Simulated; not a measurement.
# Li2Mn2Cr2O8, r2SCAN: a self-consistent calculation at fixed positions

Program: an electronic-structure code (development build), plane waves with its own PAW datasets. The cell is a known structure type with other elements put in, at an estimated volume. It was generated, and needn't be a real material.

## Input

Lengths are in Å, energies in eV and positions fractional. Keys for the starting density, mixing and convergence are left out.

```yaml
crystal:
  lattice:
    - [2.86461156, 4.34452766, 0.0]
    - [2.86461156, -4.34452766, 0.0]
    - [0.0, 0.0, -6.32450899]
  atoms:
    - { symbol: Li, position: [0.6637, 0.3363, 0.75] }
    - { symbol: Li, position: [0.3363, 0.6637, 0.25] }
    - { symbol: Mn, position: [0.0, 0.0, 0.0] }
    - { symbol: Mn, position: [0.0, 0.0, 0.5] }
    - { symbol: Cr, position: [0.35663, 0.64337, 0.75] }
    - { symbol: Cr, position: [0.64337, 0.35663, 0.25] }
    - { symbol: O, position: [0.72025, 0.76075, 0.75] }
    - { symbol: O, position: [0.27975, 0.23925, 0.25] }
    - { symbol: O, position: [0.76075, 0.72025, 0.25] }
    - { symbol: O, position: [0.23925, 0.27975, 0.75] }
    - { symbol: O, position: [0.246, 0.754, 0.96772] }
    - { symbol: O, position: [0.754, 0.246, 0.46772] }
    - { symbol: O, position: [0.754, 0.246, 0.03228] }
    - { symbol: O, position: [0.246, 0.754, 0.53228] }
kpoints:
  mp_grid: { grid: [4, 4, 3], shift: [0.0, 0.0, 0.0] }
magnetization:
  spin_polarized: false
scf:
  occupations: { method: fermi_dirac, width: 0.1292 }
  lower_state_search: "off"
hamiltonian:
  pseudopotentials: { kind: paw }
  xc: r2scan
basis:
  ecutwfc: 500
```

## Result

- Free energy: -19534.0950 eV per cell, -1395.2925 eV per atom (its zero depends on the PAW datasets)
- Energy extrapolated to zero smearing: -19533.7742 eV per cell
- Valence electrons: 112
- k-points at the start of the run: 14
- Spin: not polarised

Electrons near each atom are the smooth valence density's integral over a sphere (radii in Å: Li 1.40, Mn 1.40, Cr 1.40, O 0.95). The spheres may overlap, only waves up to 11 Å⁻¹ are summed, and the values aren't ionic charges.

| Atom | Electrons |
|---|---|
| Li 1 | 3.31 |
| Li 2 | 3.31 |
| Mn 3 | 14.22 |
| Mn 4 | 14.22 |
| Cr 5 | 15.93 |
| Cr 6 | 15.93 |
| O 7 | 5.72 |
| O 8 | 5.72 |
| O 9 | 5.72 |
| O 10 | 5.72 |
| O 11 | 5.73 |
| O 12 | 5.73 |
| O 13 | 5.73 |
| O 14 | 5.73 |

Long-wave Fourier components of the smooth valence density, as its integral over the cell times exp(-iG·r), in electrons:

| h k l | d, Å | Re | Im |
|---|---|---|---|
| 0 1 0 | 4.783 | 7.90 | 0.00 |
| 1 0 0 | 4.783 | 7.90 | 0.00 |
| 1 -1 0 | 4.345 | 16.6 | 0.00 |
| 0 1 1 | 3.815 | -17.1 | 0.00 |
| 0 1 -1 | 3.815 | 17.1 | 0.00 |
| 1 0 1 | 3.815 | 17.1 | 0.00 |
| 1 0 -1 | 3.815 | -17.1 | 0.00 |
| 1 -1 1 | 3.581 | -20.9 | 0.00 |
| 1 -1 -1 | 3.581 | 20.9 | 0.00 |
| 0 0 2 | 3.162 | -2.93 | 0.00 |
| 1 1 0 | 2.865 | 41.6 | 0.00 |
| 0 1 2 | 2.638 | 32.7 | 0.00 |
| 0 1 -2 | 2.638 | 32.7 | 0.00 |
| 1 0 2 | 2.638 | 32.7 | 0.00 |

This state isn't known to be the ground state.
